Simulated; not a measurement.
# Se2Br2, PBE: a self-consistent calculation at fixed positions

Program: an electronic-structure code (development build), plane waves with its own PAW datasets. The cell is a crystal's, with a point defect. It was generated, and needn't be a real material.

## Input

Lengths are in Å, energies in eV and positions fractional. Keys for the starting density, mixing and convergence are left out.

```yaml
crystal:
  lattice:
    - [-3.186153, -0.021239, 3.225007]
    - [3.235093, -0.022814, 3.273946]
    - [-0.001575, 6.641162, -0.044054]
  atoms:
    - { symbol: Se, position: [0.03686, 0.952924, 0.503815] }
    - { symbol: Br, position: [0.563003, 0.400544, 0.996666] }
    - { symbol: Br, position: [0.018214, 0.971169, 0.950384] }
    - { symbol: Se, position: [0.482079, 0.641087, 0.482191] }
kpoints:
  mp_grid: { grid: [4, 4, 3], shift: [0.0, 0.5, 0.5] }
magnetization:
  spin_polarized: false
scf:
  occupations: { method: fermi_dirac, width: 0.0273 }
hamiltonian:
  pseudopotentials: { kind: paw }
  xc: pbe
basis:
  ecutwfc: 420
```

## Result

- Free energy: -16502.7693 eV per cell, -4125.6923 eV per atom (its zero depends on the PAW datasets)
- Energy extrapolated to zero smearing: -16502.7629 eV per cell
- Valence electrons: 46
- k-points at the start of the run: 24
- Spin: not polarised

Electrons near each atom are the smooth valence density's integral over a sphere (radii in Å: Se 1.40, Br 1.40). The spheres may overlap, only waves up to 11 Å⁻¹ are summed, and the values aren't ionic charges.

| Atom | Electrons |
|---|---|
| Se 1 | 14.61 |
| Br 2 | 5.82 |
| Br 3 | 5.80 |
| Se 4 | 14.63 |

Long-wave Fourier components of the smooth valence density, as its integral over the cell times exp(-iG·r), in electrons:

| h k l | d, Å | Re | Im |
|---|---|---|---|
| 0 0 1 | 6.641 | -17.5 | 0.62 |
| 0 1 0 | 4.602 | 5.03 | 12.2 |
| 1 0 0 | 4.533 | -0.05 | -3.29 |
| 0 1 -1 | 3.800 | -4.35 | -16.9 |
| 0 1 1 | 3.765 | -2.72 | -12.4 |
| 1 0 -1 | 3.760 | 0.27 | 2.57 |
| 1 0 1 | 3.728 | 0.29 | 8.02 |
| 0 0 2 | 3.320 | 28.4 | 4.04 |
| 1 1 0 | 3.249 | 25.5 | -6.24 |
| 1 -1 0 | 3.210 | 20.5 | 0.19 |
| 1 1 -1 | 2.934 | -12.1 | 7.17 |
| 1 1 1 | 2.903 | -13.9 | 7.64 |
| 1 -1 1 | 2.891 | -9.63 | -6.08 |
| 1 -1 -1 | 2.890 | -12.4 | -6.92 |

This state isn't known to be the ground state.
